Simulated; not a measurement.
# GeBaP2O7, r2SCAN: a self-consistent calculation at fixed positions

Program: an electronic-structure code (development build), plane waves with its own PAW datasets. The cell is a crystal's, with a point defect. It was generated, and needn't be a real material.

## Input

Lengths are in Å, energies in eV and positions fractional. Keys for the starting density, mixing and convergence are left out.

```yaml
crystal:
  lattice:
    - [4.129909, 2.529557, 0.037771]
    - [4.102504, -2.486542, -0.001842]
    - [0.653724, -0.056386, -7.965703]
  atoms:
    - { symbol: Ge, position: [0.007906, 0.0005, 0.008937] }
    - { symbol: Ba, position: [0.007824, 0.995958, 0.500091] }
    - { symbol: P, position: [0.35669, 0.360175, 0.818153] }
    - { symbol: P, position: [0.625915, 0.631722, 0.199898] }
    - { symbol: O, position: [0.239163, 0.204378, 0.955932] }
    - { symbol: O, position: [0.754466, 0.771522, 0.049086] }
    - { symbol: O, position: [0.313212, 0.308834, 0.609577] }
    - { symbol: O, position: [0.691551, 0.659855, 0.388654] }
    - { symbol: O, position: [0.736618, 0.215049, 0.827434] }
    - { symbol: O, position: [0.276472, 0.769947, 0.178131] }
    - { symbol: O, position: [0.212191, 0.737526, 0.829881] }
kpoints:
  mp_grid: { grid: [4, 4, 3], shift: [0.0, 0.0, 0.5] }
magnetization:
  spin_polarized: false
scf:
  occupations: { method: cold, width: 0.0795 }
  lower_state_search: "off"
hamiltonian:
  pseudopotentials: { kind: paw }
  xc: r2scan
basis:
  ecutwfc: 500
```

## Result

- Free energy: -15771.3675 eV per cell, -1433.7607 eV per atom (its zero depends on the PAW datasets)
- Energy extrapolated to zero smearing: -15771.3675 eV per cell
- Valence electrons: 76
- k-points at the start of the run: 26
- Spin: not polarised

Electrons near each atom are the smooth valence density's integral over a sphere (radii in Å: Ge 1.40, Ba 1.40, P 1.39, O 0.95). The spheres may overlap, only waves up to 11 Å⁻¹ are summed, and the values aren't ionic charges.

| Atom | Electrons |
|---|---|
| Ge 1 | 14.05 |
| Ba 2 | 7.29 |
| P 3 | 8.10 |
| P 4 | 8.00 |
| O 5 | 6.01 |
| O 6 | 5.88 |
| O 7 | 5.68 |
| O 8 | 5.81 |
| O 9 | 5.86 |
| O 10 | 5.99 |
| O 11 | 5.89 |

Long-wave Fourier components of the smooth valence density, as its integral over the cell times exp(-iG·r), in electrons:

| h k l | d, Å | Re | Im |
|---|---|---|---|
| 0 0 1 | 7.968 | 17.8 | 3.85 |
| 1 0 0 | 4.302 | 9.57 | -5.72 |
| 0 1 0 | 4.257 | 11.7 | 4.95 |
| 1 1 0 | 4.104 | 13.6 | -0.75 |
| 0 0 2 | 3.984 | 13.8 | 3.26 |
| 0 1 1 | 3.841 | 27.0 | 2.91 |
| 1 0 1 | 3.830 | 15.6 | -1.55 |
| 1 1 1 | 3.769 | -4.40 | 2.96 |
| 1 0 -1 | 3.743 | 0.48 | -3.56 |
| 0 1 -1 | 3.674 | -5.14 | 1.83 |
| 1 1 -1 | 3.538 | 19.8 | -2.84 |
| 0 1 2 | 2.989 | 15.9 | -4.50 |
| 1 1 2 | 2.976 | -0.22 | 1.60 |
| 1 0 2 | 2.964 | 8.60 | 1.74 |

This state isn't known to be the ground state.
